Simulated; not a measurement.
# LuS, PBE: a self-consistent calculation at fixed positions

Program: an electronic-structure code (development build), plane waves with its own PAW datasets. The cell is a known structure type with other elements put in, at an estimated volume. It was generated, and needn't be a real material.

## Input

Lengths are in Å, energies in eV and positions fractional. Keys for the starting density, mixing and convergence are left out.

```yaml
crystal:
  lattice:
    - [0.0, 2.692063, 2.692063]
    - [2.692063, 0.0, 2.692063]
    - [2.692063, 2.692063, 0.0]
  atoms:
    - { symbol: Lu, position: [0.0, 0.0, 0.0] }
    - { symbol: S, position: [0.5, 0.5, 0.5] }
kpoints:
  mp_grid: { grid: [6, 6, 6], shift: [0.0, 0.0, 0.0] }
magnetization:
  spin_polarized: false
scf:
  occupations: { method: fermi_dirac }
  lower_state_search: "off"
hamiltonian:
  pseudopotentials: { kind: paw }
  xc: pbe
basis:
  ecutwfc: 420
```

## Result

- Free energy: -15638.1482 eV per cell, -7819.0741 eV per atom (its zero depends on the PAW datasets)
- Energy extrapolated to zero smearing: -15638.1403 eV per cell
- Valence electrons: 31
- k-points at the start of the run: 16
- Spin: not polarised

Electrons near each atom are the smooth valence density's integral over a sphere (radii in Å: Lu 1.40, S 1.32). The spheres may overlap, only waves up to 11 Å⁻¹ are summed, and the values aren't ionic charges.

| Atom | Electrons |
|---|---|
| Lu 1 | 23.02 |
| S 2 | 5.57 |

Long-wave Fourier components of the smooth valence density, as its integral over the cell times exp(-iG·r), in electrons:

| h k l | d, Å | Re | Im |
|---|---|---|---|
| 0 0 1 | 3.108 | 14.7 | 0.00 |
| 0 1 0 | 3.108 | 14.7 | 0.00 |
| 1 0 0 | 3.108 | 14.7 | 0.00 |
| 1 1 1 | 3.108 | 14.7 | 0.00 |
| 0 1 1 | 2.692 | 18.2 | 0.00 |
| 1 0 1 | 2.692 | 18.2 | 0.00 |
| 1 1 0 | 2.692 | 18.2 | 0.00 |
| 0 1 -1 | 1.904 | 12.5 | 0.00 |
| 1 0 -1 | 1.904 | 12.5 | 0.00 |
| 1 1 2 | 1.904 | 12.5 | 0.00 |
| 1 -1 0 | 1.904 | 12.5 | 0.00 |
| 1 2 1 | 1.904 | 12.5 | 0.00 |
| 2 1 1 | 1.904 | 12.5 | 0.00 |
| 0 1 2 | 1.623 | 9.60 | 0.00 |

This state isn't known to be the ground state.
